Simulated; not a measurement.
# Be4Te6Hf2, r2SCAN: a self-consistent calculation at fixed positions

Program: an electronic-structure code (development build), plane waves with its own PAW datasets. The cell is a known structure type with other elements put in, at an estimated volume. It was generated, and needn't be a real material.

## Input

Lengths are in Å, energies in eV and positions fractional. Keys for the starting density, mixing and convergence are left out.

```yaml
crystal:
  lattice:
    - [0.0, 3.91156, 0.0]
    - [9.739342, -1.95578, 0.0]
    - [0.867809, 0.0, -6.908169]
  atoms:
    - { symbol: Be, position: [0.95292, 0.90584, 0.15249] }
    - { symbol: Be, position: [0.04708, 0.09416, 0.84751] }
    - { symbol: Te, position: [0.41779, 0.83558, 0.36739] }
    - { symbol: Te, position: [0.58221, 0.16442, 0.63261] }
    - { symbol: Te, position: [0.24833, 0.49666, 0.78522] }
    - { symbol: Te, position: [0.75167, 0.50334, 0.21478] }
    - { symbol: Be, position: [0.28786, 0.57572, 0.42929] }
    - { symbol: Be, position: [0.71214, 0.42428, 0.57071] }
    - { symbol: Te, position: [0.91672, 0.83344, 0.82037] }
    - { symbol: Te, position: [0.08328, 0.16656, 0.17963] }
    - { symbol: Hf, position: [0.35375, 0.7075, 0.05456] }
    - { symbol: Hf, position: [0.64625, 0.2925, 0.94544] }
kpoints:
  mp_grid: { grid: [5, 2, 3], shift: [0.0, 0.0, 0.5] }
magnetization:
  spin_polarized: false
scf:
  occupations: { method: fermi_dirac }
  lower_state_search: "off"
hamiltonian:
  pseudopotentials: { kind: paw }
  xc: r2scan
basis:
  ecutwfc: 500
```

## Result

- Free energy: -73811.1465 eV per cell, -6150.9289 eV per atom (its zero depends on the PAW datasets)
- Energy extrapolated to zero smearing: -73811.0643 eV per cell
- Valence electrons: 156
- k-points at the start of the run: 16
- Spin: not polarised

Electrons near each atom are the smooth valence density's integral over a sphere (radii in Å: Be 1.31, Te 1.40, Hf 1.40). The spheres may overlap, only waves up to 11 Å⁻¹ are summed, and the values aren't ionic charges.

| Atom | Electrons |
|---|---|
| Be 1 | 1.84 |
| Be 2 | 1.84 |
| Te 3 | 14.29 |
| Te 4 | 14.29 |
| Te 5 | 14.29 |
| Te 6 | 14.29 |
| Be 7 | 1.81 |
| Be 8 | 1.81 |
| Te 9 | 14.32 |
| Te 10 | 14.32 |
| Hf 11 | 24.20 |
| Hf 12 | 24.20 |

Long-wave Fourier components of the smooth valence density, as its integral over the cell times exp(-iG·r), in electrons:

| h k l | d, Å | Re | Im |
|---|---|---|---|
| 0 1 0 | 9.663 | -12.8 | 0.00 |
| 0 0 1 | 6.908 | 43.0 | 0.00 |
| 0 1 1 | 5.984 | -4.01 | 0.00 |
| 0 1 -1 | 5.315 | -29.9 | 0.00 |
| 0 2 0 | 4.832 | -34.7 | 0.00 |
| 0 2 1 | 4.214 | -37.1 | 0.00 |
| 1 0 0 | 3.834 | -22.8 | 0.00 |
| 1 -1 0 | 3.834 | -22.8 | 0.00 |
| 0 2 -1 | 3.746 | -15.4 | 0.00 |
| 0 0 2 | 3.454 | -4.70 | 0.00 |
| 0 1 2 | 3.389 | -5.92 | 0.00 |
| 1 0 1 | 3.388 | -7.50 | 0.00 |
| 1 -1 -1 | 3.388 | -7.51 | 0.00 |
| 1 1 0 | 3.344 | 35.2 | 0.00 |

This state isn't known to be the ground state.
